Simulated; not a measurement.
# Se4GePbCu2, PBE +U: a self-consistent calculation at fixed positions

Program: an electronic-structure code (development build), plane waves with its own PAW datasets. The cell is a known structure type with other elements put in, at an estimated volume. It was generated, and needn't be a real material.

## Input

Lengths are in Å, energies in eV and positions fractional. Keys for the starting density, mixing and convergence are left out.

```yaml
crystal:
  lattice:
    - [0.0, 5.845806, 0.0]
    - [5.845806, 0.0, 0.0]
    - [2.922903, 2.922903, -5.615534]
  atoms:
    - { symbol: Se, position: [0.4, 0.4, 0.7358] }
    - { symbol: Se, position: [0.6, 0.1358, 0.2642] }
    - { symbol: Se, position: [0.8642, 0.8642, 0.7358] }
    - { symbol: Se, position: [0.1358, 0.6, 0.2642] }
    - { symbol: Ge, position: [0.5, 0.5, 0.0] }
    - { symbol: Pb, position: [0.0, 0.0, 0.0] }
    - { symbol: Cu, position: [0.75, 0.25, 0.5], spin: 1.0 }
    - { symbol: Cu, position: [0.25, 0.75, 0.5], spin: 1.0 }
kpoints:
  mp_grid: { grid: [4, 4, 3], shift: [0.0, 0.0, 0.5] }
magnetization:
  spin_polarized: true
scf:
  occupations: { method: fermi_dirac, width: 0.039 }
hamiltonian:
  pseudopotentials: { kind: paw }
  xc: pbe
  hubbard:
    sites: [{ species: Cu, l: d, u_eff: 1.31 }]
    projectors: all-electron-ortho-atomic
basis:
  ecutwfc: 420
```

## Result

- Free energy: -51328.8885 eV per cell, -6416.1111 eV per atom (its zero depends on the PAW datasets)
- Energy extrapolated to zero smearing: -51328.8830 eV per cell
- Valence electrons: 130
- k-points at the start of the run: 17
- Spin: collinear, with every site's spin moment under 0.01 μB

Electrons near each atom are the smooth valence density's integral over a sphere (radii in Å: Se 1.40, Ge 1.40, Pb 1.40, Cu 1.40). The spheres may overlap, only waves up to 11 Å⁻¹ are summed, and the values aren't ionic charges.

| Atom | Electrons |
|---|---|
| Se 1 | 15.14 |
| Se 2 | 15.14 |
| Se 3 | 15.14 |
| Se 4 | 15.14 |
| Ge 5 | 13.01 |
| Pb 6 | 12.15 |
| Cu 7 | 18.54 |
| Cu 8 | 18.54 |

Long-wave Fourier components of the smooth valence density, as its integral over the cell times exp(-iG·r), in electrons:

| h k l | d, Å | Re | Im |
|---|---|---|---|
| 0 0 1 | 5.615 | -16.4 | 0.00 |
| 0 1 0 | 5.185 | -5.22 | 0.00 |
| 0 1 1 | 5.185 | -5.22 | 0.00 |
| 1 0 0 | 5.185 | -5.22 | 0.00 |
| 1 0 1 | 5.185 | -5.22 | 0.00 |
| 1 1 1 | 4.134 | -11.3 | 0.00 |
| 1 -1 0 | 4.134 | -11.3 | 0.00 |
| 1 1 0 | 3.329 | 48.8 | 45.6 |
| 1 1 2 | 3.329 | 48.8 | -45.6 |
| 1 -1 1 | 3.329 | 48.8 | 45.6 |
| 1 -1 -1 | 3.329 | 48.8 | -45.6 |
| 0 1 2 | 3.153 | 2.09 | 0.00 |
| 0 1 -1 | 3.153 | 2.09 | 0.00 |
| 1 0 2 | 3.153 | 2.09 | 0.00 |

This state isn't known to be the ground state.
